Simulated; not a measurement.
# TiMn, a composed functional: a self-consistent calculation at fixed positions

Program: an electronic-structure code (development build), plane waves with its own PAW datasets. The cell is a known structure type with other elements put in, at an estimated volume. It was generated, and needn't be a real material.

## Input

Lengths are in Å, energies in eV and positions fractional. Keys for the starting density, mixing and convergence are left out.

```yaml
crystal:
  lattice:
    - [0.0, 2.474335, 2.474335]
    - [2.474335, 0.0, 2.474335]
    - [2.474335, 2.474335, 0.0]
  atoms:
    - { symbol: Ti, position: [0.0, 0.0, 0.0] }
    - { symbol: Mn, position: [0.5, 0.5, 0.5] }
kpoints:
  mp_grid: { grid: [6, 6, 6], shift: [0.0, 0.0, 0.0] }
magnetization:
  spin_polarized: false
scf:
  occupations: { method: fermi_dirac, width: 0.0533 }
  lower_state_search: "off"
hamiltonian:
  pseudopotentials: { kind: paw }
  xc: { exchange: rpbe, correlation: pbe }
basis:
  ecutwfc: 420
```

## Result

- Free energy: -6406.1829 eV per cell, -3203.0914 eV per atom (its zero depends on the PAW datasets)
- Energy extrapolated to zero smearing: -6406.1638 eV per cell
- Valence electrons: 27
- k-points at the start of the run: 16
- Spin: not polarised

Electrons near each atom are the smooth valence density's integral over a sphere (radii in Å: Ti 1.40, Mn 1.40). The spheres may overlap, only waves up to 11 Å⁻¹ are summed, and the values aren't ionic charges.

| Atom | Electrons |
|---|---|
| Ti 1 | 11.17 |
| Mn 2 | 14.76 |

Long-wave Fourier components of the smooth valence density, as its integral over the cell times exp(-iG·r), in electrons:

| h k l | d, Å | Re | Im |
|---|---|---|---|
| 0 0 1 | 2.857 | -3.09 | 0.00 |
| 0 1 0 | 2.857 | -3.09 | 0.00 |
| 1 0 0 | 2.857 | -3.09 | 0.00 |
| 1 1 1 | 2.857 | -3.09 | 0.00 |
| 0 1 1 | 2.474 | 15.2 | 0.00 |
| 1 0 1 | 2.474 | 15.2 | 0.00 |
| 1 1 0 | 2.474 | 15.2 | 0.00 |
| 0 1 -1 | 1.750 | 10.5 | 0.00 |
| 1 0 -1 | 1.750 | 10.5 | 0.00 |
| 1 1 2 | 1.750 | 10.5 | 0.00 |
| 1 2 1 | 1.750 | 10.5 | 0.00 |
| 1 -1 0 | 1.750 | 10.5 | 0.00 |
| 2 1 1 | 1.750 | 10.5 | 0.00 |
| 0 1 2 | 1.492 | -2.18 | 0.00 |

This state isn't known to be the ground state.
